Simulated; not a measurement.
# O4La4S2, r2SCAN: a self-consistent calculation at fixed positions

Program: an electronic-structure code (development build), plane waves with its own PAW datasets. The cell is a slab in vacuum. It was generated, and needn't be a real material.

## Input

Lengths are in Å, energies in eV and positions fractional. Keys for the starting density, mixing and convergence are left out.

```yaml
crystal:
  lattice:
    - [3.973572, 0.0, 0.0]
    - [0.000256, 6.809094, 0.0]
    - [0.0, 0.0, 15.566748]
  atoms:
    - { symbol: O, position: [0.030012, 0.642821, 0.098936] }
    - { symbol: O, position: [0.633172, 0.608009, 0.333992] }
    - { symbol: O, position: [0.626738, 0.384601, 0.027926] }
    - { symbol: O, position: [0.052456, 0.384418, 0.254699] }
    - { symbol: La, position: [0.087587, 0.305502, 0.103692] }
    - { symbol: La, position: [0.5634, 0.288452, 0.322149] }
    - { symbol: La, position: [0.551117, 0.6936, 0.039559] }
    - { symbol: La, position: [0.147133, 0.738351, 0.255744] }
    - { symbol: S, position: [0.59445, 0.992917, 0.19779] }
    - { symbol: S, position: [0.090432, 0.978206, 0.391895] }
kpoints:
  mp_grid: { grid: [5, 3, 1], shift: [0.0, 0.0, 0.0] }
magnetization:
  spin_polarized: false
scf:
  occupations: { method: gaussian, width: 0.017 }
  lower_state_search: "off"
hamiltonian:
  pseudopotentials: { kind: paw }
  xc: r2scan
basis:
  ecutwfc: 500
```

## Result

- Free energy: -29160.7705 eV per cell, -2916.0771 eV per atom (its zero depends on the PAW datasets)
- Energy extrapolated to zero smearing: -29160.7704 eV per cell
- Valence electrons: 80
- k-points at the start of the run: 8
- Spin: not polarised

Electrons near each atom are the smooth valence density's integral over a sphere (radii in Å: O 0.95, La 1.40, S 1.32). The spheres may overlap, only waves up to 11 Å⁻¹ are summed, and the values aren't ionic charges.

| Atom | Electrons |
|---|---|
| O 1 | 5.81 |
| O 2 | 5.66 |
| O 3 | 5.75 |
| O 4 | 5.73 |
| La 5 | 8.30 |
| La 6 | 8.35 |
| La 7 | 8.49 |
| La 8 | 8.32 |
| S 9 | 5.48 |
| S 10 | 5.22 |

Long-wave Fourier components of the smooth valence density, as its integral over the cell times exp(-iG·r), in electrons:

| h k l | d, Å | Re | Im |
|---|---|---|---|
| 0 0 1 | 15.567 | 18.1 | -53.8 |
| 0 0 2 | 7.783 | -8.94 | -5.39 |
| 0 1 0 | 6.809 | -14.9 | 1.70 |
| 0 1 1 | 6.238 | -11.0 | 9.83 |
| 0 1 -1 | 6.238 | -11.6 | -5.77 |
| 0 0 3 | 5.189 | 18.2 | -7.20 |
| 0 1 2 | 5.125 | -1.50 | 5.79 |
| 0 1 -2 | 5.125 | -4.02 | -3.37 |
| 0 1 3 | 4.127 | -10.9 | 2.59 |
| 0 1 -3 | 4.127 | -11.1 | -2.54 |
| 1 0 0 | 3.974 | 0.50 | 1.45 |
| 0 0 4 | 3.892 | 2.44 | -20.8 |
| 1 0 1 | 3.850 | -2.08 | -1.74 |
| 1 0 -1 | 3.850 | 0.92 | 5.47 |

This state isn't known to be the ground state.
